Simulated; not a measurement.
# Be2K2F8Pb, PBE: a self-consistent calculation at fixed positions

Program: an electronic-structure code (development build), plane waves with its own PAW datasets. The cell is strained, with displaced atoms. It was generated, and needn't be a real material.

## Input

Lengths are in Å, energies in eV and positions fractional. Keys for the starting density, mixing and convergence are left out.

```yaml
crystal:
  lattice:
    - [5.386632, 0.048146, -0.137793]
    - [-2.65162, 4.502978, 0.03145]
    - [-2.852027, 1.430775, 6.62826]
  atoms:
    - { symbol: Be, position: [0.419093, 0.588322, 0.225334] }
    - { symbol: Be, position: [0.579617, 0.392975, 0.774884] }
    - { symbol: K, position: [0.19116, 0.791384, 0.611802] }
    - { symbol: K, position: [0.802448, 0.211598, 0.383773] }
    - { symbol: F, position: [0.327539, 0.662572, 0.983481] }
    - { symbol: F, position: [0.676528, 0.321732, 0.012728] }
    - { symbol: Pb, position: [0.994398, 0.004265, 0.999094] }
    - { symbol: F, position: [0.26121, 0.722083, 0.301986] }
    - { symbol: F, position: [0.285189, 0.259392, 0.29438] }
    - { symbol: F, position: [0.725094, 0.71207, 0.287122] }
    - { symbol: F, position: [0.725298, 0.25294, 0.724153] }
    - { symbol: F, position: [0.273038, 0.279834, 0.702994] }
    - { symbol: F, position: [0.723388, 0.750785, 0.71287] }
kpoints:
  mp_grid: { grid: [4, 4, 3], shift: [0.0, 0.0, 0.5] }
magnetization:
  spin_polarized: false
scf:
  occupations: { method: fermi_dirac }
  lower_state_search: "off"
hamiltonian:
  pseudopotentials: { kind: paw }
  xc: pbe
basis:
  ecutwfc: 420
```

## Result

- Free energy: -21649.3055 eV per cell, -1665.3312 eV per atom (its zero depends on the PAW datasets)
- Energy extrapolated to zero smearing: -21649.3055 eV per cell
- Valence electrons: 92
- k-points at the start of the run: 26
- Spin: not polarised

Electrons near each atom are the smooth valence density's integral over a sphere (radii in Å: Be 1.31, K 1.40, F 0.96, Pb 1.40). The spheres may overlap, only waves up to 11 Å⁻¹ are summed, and the values aren't ionic charges.

| Atom | Electrons |
|---|---|
| Be 1 | 6.84 |
| Be 2 | 6.95 |
| K 3 | 7.91 |
| K 4 | 7.91 |
| F 5 | 6.75 |
| F 6 | 6.77 |
| Pb 7 | 11.75 |
| F 8 | 6.75 |
| F 9 | 6.81 |
| F 10 | 6.85 |
| F 11 | 6.80 |
| F 12 | 6.84 |
| F 13 | 6.77 |

Long-wave Fourier components of the smooth valence density, as its integral over the cell times exp(-iG·r), in electrons:

| h k l | d, Å | Re | Im |
|---|---|---|---|
| 0 0 1 | 6.565 | 3.89 | 0.28 |
| 1 -1 -1 | 4.506 | 2.36 | 1.23 |
| 1 0 0 | 4.483 | 1.20 | 0.46 |
| 0 1 0 | 4.426 | 1.29 | -0.82 |
| 1 0 -1 | 4.302 | 5.70 | 2.19 |
| 1 -1 0 | 4.104 | 5.29 | 0.92 |
| 0 1 1 | 4.088 | 5.62 | 0.67 |
| 1 -1 -2 | 3.419 | -2.52 | 2.66 |
| 0 1 -1 | 3.359 | -2.10 | -2.43 |
| 1 0 1 | 3.299 | -2.75 | 1.83 |
| 0 0 2 | 3.282 | -10.2 | 1.92 |
| 1 0 -2 | 3.090 | 11.5 | -0.92 |
| 0 1 2 | 2.948 | 9.28 | -0.78 |
| 1 -1 1 | 2.937 | 7.87 | 0.66 |

This state isn't known to be the ground state.
